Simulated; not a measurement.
# Au2Ce2, revPBE with spin-orbit coupling: a self-consistent calculation at fixed positions

Program: an electronic-structure code (development build), plane waves with its own PAW datasets. The cell is a known structure type with other elements put in, at an estimated volume. It was generated, and needn't be a real material.

## Input

Lengths are in Å, energies in eV and positions fractional. Keys for the starting density, mixing and convergence are left out.

```yaml
crystal:
  lattice:
    - [3.628675, 0.0, 0.0]
    - [0.0, 7.25735, 0.0]
    - [0.0, 0.0, 3.628675]
  atoms:
    - { symbol: Au, position: [0.0, 0.0, 0.0] }
    - { symbol: Au, position: [0.0, 0.5, 0.0] }
    - { symbol: Ce, position: [0.5, 0.25, 0.5], spin: 1, spin_axis: [0.0, 0.0, 1.0] }
    - { symbol: Ce, position: [0.5, 0.75, 0.5], spin: 1, spin_axis: [0.0, 0.0, 1.0] }
kpoints:
  mp_grid: { grid: [5, 3, 5], shift: [0.0, 0.5, 0.0] }
magnetization:
  noncollinear: true
  spin_orbit: true
scf:
  occupations: { method: fermi_dirac, width: 0.0192 }
hamiltonian:
  pseudopotentials: { kind: paw_fr }
  xc: revpbe
basis:
  ecutwfc: 420
```

## Result

- Free energy: -39572.9638 eV per cell, -9893.2409 eV per atom (its zero depends on the PAW datasets)
- Energy extrapolated to zero smearing: -39572.9554 eV per cell
- Valence electrons: 62
- k-points at the start of the run: 18
- Spin: spinor wavefunctions
- Total spin moment of the cell: about (0.0, 0.0, 1.8) μB

Electrons near each atom are the smooth valence density's integral over a sphere (radii in Å: Au 1.40, Ce 1.40). The spheres may overlap, only waves up to 11 Å⁻¹ are summed, and the values aren't ionic charges. The spin moments are the program's own, under a smooth weight round each atom that overlaps its neighbours', so an atom can show some of a neighbour's spin and they needn't add up to the total.

| Atom | Electrons | Spin moment (x, y, z), μB |
|---|---|---|
| Au 1 | 17.91 | 0.00, 0.00, 0.01 |
| Au 2 | 17.91 | 0.00, 0.00, 0.01 |
| Ce 3 | 9.38 | 0.00, 0.00, 0.66 |
| Ce 4 | 9.38 | 0.00, 0.00, 0.66 |

Long-wave Fourier components of the smooth valence density, as the integral over the cell of the density times exp(-iG·r), in electrons:

| h k l | d, Å | Re | Im |
|---|---|---|---|
| 0 0 1 | 3.629 | 15.0 | 0.00 |
| 0 2 0 | 3.629 | 15.1 | 0.00 |
| 1 0 0 | 3.629 | 15.1 | 0.00 |
| 0 2 1 | 2.566 | 26.6 | 0.00 |
| 0 2 -1 | 2.566 | 26.6 | 0.00 |
| 1 0 1 | 2.566 | 26.6 | 0.00 |
| 1 0 -1 | 2.566 | 26.6 | 0.00 |
| 1 2 0 | 2.566 | 26.6 | 0.00 |
| 1 -2 0 | 2.566 | 26.6 | 0.00 |
| 1 2 1 | 2.095 | 11.1 | 0.00 |
| 1 2 -1 | 2.095 | 11.1 | 0.00 |
| 1 -2 1 | 2.095 | 11.1 | 0.00 |
| 1 -2 -1 | 2.095 | 11.1 | 0.00 |
| 0 0 2 | 1.814 | 13.4 | 0.00 |

This state isn't known to be the ground state. An open f shell has many self-consistent states, and a run often ends in a higher one.
